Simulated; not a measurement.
# Cs2AgAuBr6, PBE: a self-consistent calculation at fixed positions

Program: an electronic-structure code (development build), plane waves with its own PAW datasets. The cell is a known structure type with other elements put in, then strained and with its atoms displaced. It was generated, and needn't be a real material.

## Input

Lengths are in Å, energies in eV and positions fractional. Keys for the starting density, mixing and convergence are left out.

```yaml
crystal:
  lattice:
    - [0.055991, 5.390598, 5.56385]
    - [5.421452, 0.102577, 5.517263]
    - [5.341956, 5.264515, 0.182073]
  atoms:
    - { symbol: Cs, position: [0.281377, 0.199867, 0.23289] }
    - { symbol: Cs, position: [0.767601, 0.745567, 0.748526] }
    - { symbol: Ag, position: [0.519533, 0.503096, 0.470756] }
    - { symbol: Au, position: [0.023566, 0.996073, 0.96218] }
    - { symbol: Br, position: [0.778515, 0.203479, 0.27068] }
    - { symbol: Br, position: [0.21741, 0.726589, 0.275415] }
    - { symbol: Br, position: [0.25112, 0.710821, 0.77754] }
    - { symbol: Br, position: [0.759121, 0.271048, 0.766569] }
    - { symbol: Br, position: [0.188993, 0.300824, 0.735097] }
    - { symbol: Br, position: [0.774927, 0.756565, 0.273175] }
kpoints:
  mp_grid: { grid: [3, 3, 3], shift: [0.0, 0.5, 0.0] }
magnetization:
  spin_polarized: false
scf:
  occupations: { method: fermi_dirac }
  lower_state_search: "off"
hamiltonian:
  pseudopotentials: { kind: paw }
  xc: pbe
basis:
  ecutwfc: 420
```

## Result

- Free energy: -48788.3861 eV per cell, -4878.8386 eV per atom (its zero depends on the PAW datasets)
- Energy extrapolated to zero smearing: -48788.3364 eV per cell
- Valence electrons: 98
- k-points at the start of the run: 14
- Spin: not polarised

Electrons near each atom are the smooth valence density's integral over a sphere (radii in Å: Cs 1.40, Ag 1.40, Au 1.40, Br 1.40). The spheres may overlap, only waves up to 11 Å⁻¹ are summed, and the values aren't ionic charges.

| Atom | Electrons |
|---|---|
| Cs 1 | 6.69 |
| Cs 2 | 6.70 |
| Ag 3 | 17.89 |
| Au 4 | 17.80 |
| Br 5 | 6.07 |
| Br 6 | 6.07 |
| Br 7 | 6.10 |
| Br 8 | 6.13 |
| Br 9 | 6.07 |
| Br 10 | 6.07 |

Long-wave Fourier components of the smooth valence density, as its integral over the cell times exp(-iG·r), in electrons:

| h k l | d, Å | Re | Im |
|---|---|---|---|
| 1 1 1 | 6.316 | 2.74 | 0.59 |
| 1 0 0 | 6.232 | 4.59 | 0.12 |
| 0 1 0 | 6.158 | -1.36 | 1.40 |
| 0 0 1 | 6.039 | -1.31 | 0.83 |
| 1 1 0 | 5.444 | 30.2 | -1.09 |
| 0 1 1 | 5.352 | 30.3 | -0.64 |
| 1 0 1 | 5.273 | 29.7 | 2.48 |
| 2 1 1 | 3.871 | 30.6 | -3.23 |
| 1 2 1 | 3.866 | 28.4 | 3.85 |
| 1 0 -1 | 3.770 | 26.7 | -11.3 |
| 1 -1 0 | 3.766 | 27.4 | -2.15 |
| 1 1 2 | 3.746 | 26.9 | 10.6 |
| 0 1 -1 | 3.709 | 27.6 | -1.55 |
| 2 2 1 | 3.330 | 1.06 | 1.77 |

This state isn't known to be the ground state.
